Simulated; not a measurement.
# Rb2CaC2O6, a composed functional: a self-consistent calculation at fixed positions

Program: an electronic-structure code (development build), plane waves with its own PAW datasets. The cell is a known structure type with other elements put in, then strained and with its atoms displaced. It was generated, and needn't be a real material.

## Input

Lengths are in Å, energies in eV and positions fractional. Keys for the starting density, mixing and convergence are left out.

```yaml
crystal:
  lattice:
    - [5.452921, 0.012021, -0.007026]
    - [-2.71605, 4.808793, -0.029204]
    - [-2.730886, 1.556469, 6.074544]
  atoms:
    - { symbol: Rb, position: [0.205538, 0.791098, 0.628452] }
    - { symbol: Rb, position: [0.785856, 0.20927, 0.369415] }
    - { symbol: Ca, position: [0.008228, 0.005103, 0.00061] }
    - { symbol: C, position: [0.586823, 0.408206, 0.770934] }
    - { symbol: C, position: [0.411644, 0.585328, 0.236433] }
    - { symbol: O, position: [0.725549, 0.277244, 0.763102] }
    - { symbol: O, position: [0.718013, 0.682048, 0.762029] }
    - { symbol: O, position: [0.312418, 0.274611, 0.761249] }
    - { symbol: O, position: [0.281584, 0.723807, 0.238391] }
    - { symbol: O, position: [0.689578, 0.724393, 0.236285] }
    - { symbol: O, position: [0.270503, 0.310085, 0.236475] }
kpoints:
  mp_grid: { grid: [4, 4, 3], shift: [0.0, 0.0, 0.0] }
magnetization:
  spin_polarized: false
scf:
  occupations: { method: fermi_dirac, width: 0.0301 }
  lower_state_search: "off"
hamiltonian:
  pseudopotentials: { kind: paw }
  xc: { exchange: rpw86, correlation: vwn5 }
basis:
  ecutwfc: 420
```

## Result

- Free energy: -12563.6542 eV per cell, -1142.1504 eV per atom (its zero depends on the PAW datasets)
- Energy extrapolated to zero smearing: -12563.6542 eV per cell
- Valence electrons: 72
- k-points at the start of the run: 26
- Spin: not polarised

Electrons near each atom are the smooth valence density's integral over a sphere (radii in Å: Rb 1.40, Ca 1.40, C 1.06, O 0.95). The spheres may overlap, only waves up to 11 Å⁻¹ are summed, and the values aren't ionic charges.

| Atom | Electrons |
|---|---|
| Rb 1 | 7.51 |
| Rb 2 | 7.51 |
| Ca 3 | 8.49 |
| C 4 | 5.79 |
| C 5 | 5.69 |
| O 6 | 5.96 |
| O 7 | 5.96 |
| O 8 | 5.98 |
| O 9 | 6.00 |
| O 10 | 5.94 |
| O 11 | 5.94 |

Long-wave Fourier components of the smooth valence density, as its integral over the cell times exp(-iG·r), in electrons:

| h k l | d, Å | Re | Im |
|---|---|---|---|
| 0 0 1 | 6.082 | 1.77 | -0.10 |
| 0 1 0 | 4.671 | -1.98 | -0.44 |
| 1 0 0 | 4.590 | -2.06 | -0.29 |
| 1 -1 -1 | 4.579 | -2.03 | 0.02 |
| 0 1 1 | 4.234 | 9.60 | -0.59 |
| 1 0 -1 | 4.231 | 9.50 | -0.19 |
| 1 -1 0 | 4.211 | 9.86 | -0.25 |
| 0 1 -1 | 3.334 | -2.26 | -0.13 |
| 1 -1 -2 | 3.278 | -2.33 | 0.06 |
| 1 0 1 | 3.276 | -2.12 | -0.24 |
| 0 0 2 | 3.041 | -26.0 | 0.00 |
| 1 0 -2 | 2.907 | 24.6 | 0.04 |
| 1 -1 1 | 2.897 | 24.5 | 0.00 |
| 0 1 2 | 2.889 | 24.4 | -0.12 |

This state isn't known to be the ground state.
